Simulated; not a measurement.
# Eu4Pd2P4O2, PBE: a self-consistent calculation at fixed positions

Program: an electronic-structure code (development build), plane waves with its own PAW datasets. The cell is a known structure type with other elements put in, then strained and with its atoms displaced. It was generated, and needn't be a real material.

## Input

Lengths are in Å, energies in eV and positions fractional. Keys for the starting density, mixing and convergence are left out.

```yaml
crystal:
  lattice:
    - [0.025206, 4.2068, 0.00186]
    - [7.456199, -2.058424, 0.037136]
    - [-1.016592, 2.094132, -7.52733]
  atoms:
    - { symbol: Eu, position: [0.164161, 0.924501, 0.681507] }
    - { symbol: Eu, position: [0.864427, 0.056143, 0.314097] }
    - { symbol: Eu, position: [0.166618, 0.628809, 0.250385] }
    - { symbol: Eu, position: [0.823105, 0.36678, 0.720457] }
    - { symbol: Pd, position: [0.392056, 0.709426, 0.895787] }
    - { symbol: Pd, position: [0.548028, 0.284281, 0.122298] }
    - { symbol: P, position: [0.146947, 0.286286, 0.006909] }
    - { symbol: P, position: [0.831301, 0.746214, 0.00766] }
    - { symbol: P, position: [0.545935, 0.605504, 0.552699] }
    - { symbol: P, position: [0.516058, 0.37015, 0.438233] }
    - { symbol: O, position: [0.245346, 0.915721, 0.372796] }
    - { symbol: O, position: [0.676918, 0.033113, 0.630297] }
kpoints:
  mp_grid: { grid: [5, 3, 3], shift: [0.5, 0.5, 0.5] }
magnetization:
  spin_polarized: false
scf:
  occupations: { method: fermi_dirac }
  lower_state_search: "off"
hamiltonian:
  pseudopotentials: { kind: paw }
  xc: pbe
basis:
  ecutwfc: 420
```

## Result

- Free energy: -53155.7477 eV per cell, -4429.6456 eV per atom (its zero depends on the PAW datasets)
- Energy extrapolated to zero smearing: -53154.1639 eV per cell
- Valence electrons: 136
- k-points at the start of the run: 23
- Spin: not polarised

Electrons near each atom are the smooth valence density's integral over a sphere (radii in Å: Eu 1.40, Pd 1.40, P 1.39, O 0.95). The spheres may overlap, only waves up to 11 Å⁻¹ are summed, and the values aren't ionic charges.

| Atom | Electrons |
|---|---|
| Eu 1 | 14.87 |
| Eu 2 | 14.73 |
| Eu 3 | 14.83 |
| Eu 4 | 14.72 |
| Pd 5 | 17.55 |
| Pd 6 | 17.61 |
| P 7 | 4.85 |
| P 8 | 4.83 |
| P 9 | 5.03 |
| P 10 | 5.14 |
| O 11 | 5.65 |
| O 12 | 5.66 |

Long-wave Fourier components of the smooth valence density, as its integral over the cell times exp(-iG·r), in electrons:

| h k l | d, Å | Re | Im |
|---|---|---|---|
| 0 0 1 | 7.523 | 2.82 | -2.42 |
| 0 1 0 | 7.394 | 2.63 | 2.62 |
| 0 1 -1 | 5.688 | -8.21 | 1.23 |
| 0 1 1 | 4.938 | -25.0 | 1.52 |
| 1 0 0 | 3.958 | -3.60 | -4.70 |
| 1 -1 1 | 3.933 | 1.02 | -2.55 |
| 1 0 1 | 3.880 | -17.2 | -7.02 |
| 1 -1 0 | 3.860 | -21.7 | -3.27 |
| 0 0 2 | 3.761 | -24.6 | -5.27 |
| 0 2 0 | 3.697 | -7.72 | 4.35 |
| 0 1 -2 | 3.561 | 19.0 | 0.00 |
| 0 2 -1 | 3.520 | -10.5 | -5.66 |
| 1 0 -1 | 3.217 | -12.1 | -3.39 |
| 1 1 0 | 3.209 | 40.4 | 3.56 |

This state isn't known to be the ground state.
